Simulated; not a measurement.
# La2Zn2As2, a composed functional: a self-consistent calculation at fixed positions

Program: an electronic-structure code (development build), plane waves with its own PAW datasets. The cell is a known structure type with other elements put in, then strained and with its atoms displaced. It was generated, and needn't be a real material.

## Input

Lengths are in Å, energies in eV and positions fractional. Keys for the starting density, mixing and convergence are left out.

```yaml
crystal:
  lattice:
    - [3.973242, -0.003588, -0.00854]
    - [-1.989729, 3.465239, -0.004139]
    - [-0.020663, -0.023491, 9.622368]
  atoms:
    - { symbol: La, position: [0.026006, 0.011504, 0.003112] }
    - { symbol: La, position: [0.02237, 0.985607, 0.511769] }
    - { symbol: Zn, position: [0.327366, 0.65983, 0.749766] }
    - { symbol: Zn, position: [0.66116, 0.337356, 0.242465] }
    - { symbol: As, position: [0.31774, 0.659738, 0.255579] }
    - { symbol: As, position: [0.697551, 0.324341, 0.74133] }
kpoints:
  mp_grid: { grid: [5, 5, 2], shift: [0.5, 0.0, 0.0] }
magnetization:
  spin_polarized: false
scf:
  occupations: { method: fermi_dirac }
  lower_state_search: "off"
hamiltonian:
  pseudopotentials: { kind: paw }
  xc: { exchange: { rpw86: 0.16, slater: 0.84 }, correlation: pbe }
basis:
  ecutwfc: 420
```

## Result

- Free energy: -28113.9504 eV per cell, -4685.6584 eV per atom (its zero depends on the PAW datasets)
- Energy extrapolated to zero smearing: -28113.9252 eV per cell
- Valence electrons: 76
- k-points at the start of the run: 26
- Spin: not polarised

Electrons near each atom are the smooth valence density's integral over a sphere (radii in Å: La 1.40, Zn 1.40, As 1.40). The spheres may overlap, only waves up to 11 Å⁻¹ are summed, and the values aren't ionic charges.

| Atom | Electrons |
|---|---|
| La 1 | 8.19 |
| La 2 | 8.21 |
| Zn 3 | 11.81 |
| Zn 4 | 11.74 |
| As 5 | 14.32 |
| As 6 | 14.39 |

Long-wave Fourier components of the smooth valence density, as its integral over the cell times exp(-iG·r), in electrons:

| h k l | d, Å | Re | Im |
|---|---|---|---|
| 0 0 1 | 9.622 | -0.73 | 0.54 |
| 0 0 2 | 4.811 | -31.3 | -2.85 |
| 0 1 0 | 3.463 | -10.7 | -0.54 |
| 1 -1 0 | 3.449 | -12.6 | -0.46 |
| 1 0 0 | 3.444 | -7.45 | -1.42 |
| 0 1 -1 | 3.264 | -3.16 | -1.95 |
| 0 1 1 | 3.254 | 3.66 | 0.12 |
| 1 0 -1 | 3.249 | 4.48 | -1.67 |
| 1 -1 -1 | 3.248 | -0.44 | 2.12 |
| 1 -1 1 | 3.245 | 1.49 | -1.47 |
| 1 0 1 | 3.236 | -4.25 | 1.80 |
| 0 0 3 | 3.207 | 1.72 | 0.74 |
| 0 1 -2 | 2.817 | 27.1 | 0.68 |
| 1 0 -2 | 2.808 | 19.7 | -0.87 |

This state isn't known to be the ground state.
